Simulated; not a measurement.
# Ge4Rh4Lu4, r2SCAN: a self-consistent calculation at fixed positions

Program: an electronic-structure code (development build), plane waves with its own PAW datasets. The cell matches entry 1521569 of the Crystallography Open Database, at 0.983 times its volume per atom.

## Input

Lengths are in Å, energies in eV and positions fractional. Keys for the starting density, mixing and convergence are left out.

```yaml
crystal:
  lattice:
    - [6.696573, 0.0, 0.0]
    - [0.0, 4.191323, 0.0]
    - [0.0, 0.0, 7.449142]
  atoms:
    - { symbol: Ge, position: [0.788, 0.25, 0.607] }
    - { symbol: Ge, position: [0.712, 0.75, 0.107] }
    - { symbol: Ge, position: [0.288, 0.25, 0.893] }
    - { symbol: Ge, position: [0.212, 0.75, 0.393] }
    - { symbol: Rh, position: [0.155, 0.25, 0.561] }
    - { symbol: Rh, position: [0.345, 0.75, 0.061] }
    - { symbol: Rh, position: [0.655, 0.25, 0.939] }
    - { symbol: Rh, position: [0.845, 0.75, 0.439] }
    - { symbol: Lu, position: [0.506, 0.25, 0.301] }
    - { symbol: Lu, position: [0.994, 0.75, 0.801] }
    - { symbol: Lu, position: [0.006, 0.25, 0.199] }
    - { symbol: Lu, position: [0.494, 0.75, 0.699] }
kpoints:
  mp_grid: { grid: [3, 4, 3], shift: [0.0, 0.5, 0.0] }
magnetization:
  spin_polarized: false
scf:
  occupations: { method: fermi_dirac }
  lower_state_search: "off"
hamiltonian:
  pseudopotentials: { kind: paw }
  xc: r2scan
basis:
  ecutwfc: 500
```

## Result

- Free energy: -101860.0563 eV per cell, -8488.3380 eV per atom (its zero depends on the PAW datasets)
- Energy extrapolated to zero smearing: -101859.9812 eV per cell
- Valence electrons: 224
- k-points at the start of the run: 8
- Spin: not polarised

Electrons near each atom are the smooth valence density's integral over a sphere (radii in Å: Ge 1.40, Rh 1.40, Lu 1.40). The spheres may overlap, only waves up to 11 Å⁻¹ are summed, and the values aren't ionic charges.

| Atom | Electrons |
|---|---|
| Ge 1 | 13.39 |
| Ge 2 | 13.39 |
| Ge 3 | 13.39 |
| Ge 4 | 13.39 |
| Rh 5 | 16.56 |
| Rh 6 | 16.56 |
| Rh 7 | 16.56 |
| Rh 8 | 16.56 |
| Lu 9 | 22.92 |
| Lu 10 | 22.92 |
| Lu 11 | 22.92 |
| Lu 12 | 22.92 |

Long-wave Fourier components of the smooth valence density, as its integral over the cell times exp(-iG·r), in electrons:

| h k l | d, Å | Re | Im |
|---|---|---|---|
| 1 0 1 | 4.980 | -11.8 | 0.00 |
| 1 0 -1 | 4.980 | -11.8 | 0.00 |
| 0 0 2 | 3.725 | -15.8 | 0.00 |
| 0 1 1 | 3.653 | -26.9 | 0.00 |
| 0 1 -1 | 3.653 | 26.9 | 0.00 |
| 2 0 0 | 3.348 | 18.8 | 0.00 |
| 1 0 2 | 3.255 | 10.5 | 0.00 |
| 1 0 -2 | 3.255 | -10.5 | 0.00 |
| 1 1 1 | 3.207 | 3.42 | 0.00 |
| 1 1 -1 | 3.207 | 3.42 | 0.00 |
| 1 -1 1 | 3.207 | -3.42 | 0.00 |
| 1 -1 -1 | 3.207 | -3.42 | 0.00 |
| 2 0 1 | 3.054 | -1.04 | 0.00 |
| 2 0 -1 | 3.054 | 1.04 | 0.00 |

This state isn't known to be the ground state.
